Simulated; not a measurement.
# PGe, a composed functional: a self-consistent calculation at fixed positions

Program: an electronic-structure code (development build), plane waves with its own PAW datasets. The cell matches entry 1528443 of the Crystallography Open Database, at 1.019 times its volume per atom.

## Input

Lengths are in Å, energies in eV and positions fractional. Keys for the starting density, mixing and convergence are left out.

```yaml
crystal:
  lattice:
    - [0.0, 3.565999, 0.0]
    - [3.565999, 0.0, 0.0]
    - [1.782999, 1.782999, -2.807821]
  atoms:
    - { symbol: P, position: [0.427, 0.427, 0.146] }
    - { symbol: Ge, position: [0.0, 0.0, 0.0] }
kpoints:
  mp_grid: { grid: [6, 6, 6], shift: [0.0, 0.0, 0.0] }
magnetization:
  spin_polarized: false
scf:
  occupations: { method: gaussian, width: 0.2362 }
  lower_state_search: "off"
hamiltonian:
  pseudopotentials: { kind: paw }
  xc: { exchange: b88, correlation: vwn5 }
basis:
  ecutwfc: 420
```

## Result

- Free energy: -5115.1089 eV per cell, -2557.5545 eV per atom (its zero depends on the PAW datasets)
- Energy extrapolated to zero smearing: -5115.1000 eV per cell
- Valence electrons: 19
- k-points at the start of the run: 30
- Spin: not polarised

Electrons near each atom are the smooth valence density's integral over a sphere (radii in Å: P 1.39, Ge 1.40). The spheres may overlap, only waves up to 11 Å⁻¹ are summed, and the values aren't ionic charges.

| Atom | Electrons |
|---|---|
| P 1 | 4.67 |
| Ge 2 | 12.99 |

Long-wave Fourier components of the smooth valence density, as its integral over the cell times exp(-iG·r), in electrons:

| h k l | d, Å | Re | Im |
|---|---|---|---|
| 0 1 0 | 3.010 | 8.04 | -0.82 |
| 1 0 0 | 3.010 | 8.04 | -0.82 |
| 0 1 1 | 3.010 | 8.04 | 0.82 |
| 1 0 1 | 3.010 | 8.04 | 0.82 |
| 0 0 1 | 2.808 | 10.3 | -1.27 |
| 1 1 1 | 2.522 | 9.84 | 0.00 |
| 1 -1 0 | 2.522 | 9.84 | 0.00 |
| 1 1 0 | 1.876 | 7.00 | 0.12 |
| 1 1 2 | 1.876 | 7.00 | -0.12 |
| 1 -1 1 | 1.876 | 7.00 | -0.12 |
| 1 -1 -1 | 1.876 | 7.00 | 0.12 |
| 0 2 1 | 1.783 | 6.63 | 0.00 |
| 2 0 1 | 1.783 | 6.63 | 0.00 |
| 0 1 -1 | 1.657 | 6.17 | 0.15 |

This state isn't known to be the ground state.
